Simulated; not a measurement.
# HgAlF4, a composed functional: a self-consistent calculation at fixed positions

Program: an electronic-structure code (development build), plane waves with its own PAW datasets. The cell is a known structure type with other elements put in, at an estimated volume. It was generated, and needn't be a real material.

## Input

Lengths are in Å, energies in eV and positions fractional. Keys for the starting density, mixing and convergence are left out.

```yaml
crystal:
  lattice:
    - [3.559411, 0.0, 0.0]
    - [0.0, 3.559411, 0.0]
    - [0.0, 0.0, 6.255891]
  atoms:
    - { symbol: Hg, position: [0.5, 0.5, 0.5] }
    - { symbol: Al, position: [0.0, 0.0, 0.0] }
    - { symbol: F, position: [0.5, 0.0, 0.0] }
    - { symbol: F, position: [0.0, 0.5, 0.0] }
    - { symbol: F, position: [0.0, 0.0, 0.2737] }
    - { symbol: F, position: [0.0, 0.0, 0.7263] }
kpoints:
  mp_grid: { grid: [5, 5, 3], shift: [0.0, 0.0, 0.5] }
magnetization:
  spin_polarized: false
scf:
  occupations: { method: fermi_dirac }
  lower_state_search: "off"
hamiltonian:
  pseudopotentials: { kind: paw }
  xc: { exchange: pbe, correlation: pbe }
basis:
  ecutwfc: 420
```

## Result

- Free energy: -17588.6299 eV per cell, -2931.4383 eV per atom (its zero depends on the PAW datasets)
- Energy extrapolated to zero smearing: -17588.6003 eV per cell
- Valence electrons: 51
- k-points at the start of the run: 12
- Spin: not polarised

Electrons near each atom are the smooth valence density's integral over a sphere (radii in Å: Hg 1.40, Al 1.40, F 0.96). The spheres may overlap, only waves up to 11 Å⁻¹ are summed, and the values aren't ionic charges.

| Atom | Electrons |
|---|---|
| Hg 1 | 18.23 |
| Al 2 | 5.64 |
| F 3 | 6.86 |
| F 4 | 6.86 |
| F 5 | 6.75 |
| F 6 | 6.75 |

Long-wave Fourier components of the smooth valence density, as its integral over the cell times exp(-iG·r), in electrons:

| h k l | d, Å | Re | Im |
|---|---|---|---|
| 0 0 1 | 6.256 | -4.35 | 0.00 |
| 0 1 0 | 3.559 | -1.45 | 0.00 |
| 1 0 0 | 3.559 | -1.45 | 0.00 |
| 0 0 2 | 3.128 | 13.9 | 0.00 |
| 0 1 1 | 3.094 | 11.6 | 0.00 |
| 0 1 -1 | 3.094 | 11.6 | 0.00 |
| 1 0 1 | 3.094 | 11.6 | 0.00 |
| 1 0 -1 | 3.094 | 11.6 | 0.00 |
| 1 1 0 | 2.517 | 10.7 | 0.00 |
| 1 -1 0 | 2.517 | 10.7 | 0.00 |
| 0 1 2 | 2.350 | -18.7 | 0.00 |
| 0 1 -2 | 2.350 | -18.7 | 0.00 |
| 1 0 2 | 2.350 | -18.7 | 0.00 |
| 1 0 -2 | 2.350 | -18.7 | 0.00 |

This state isn't known to be the ground state.
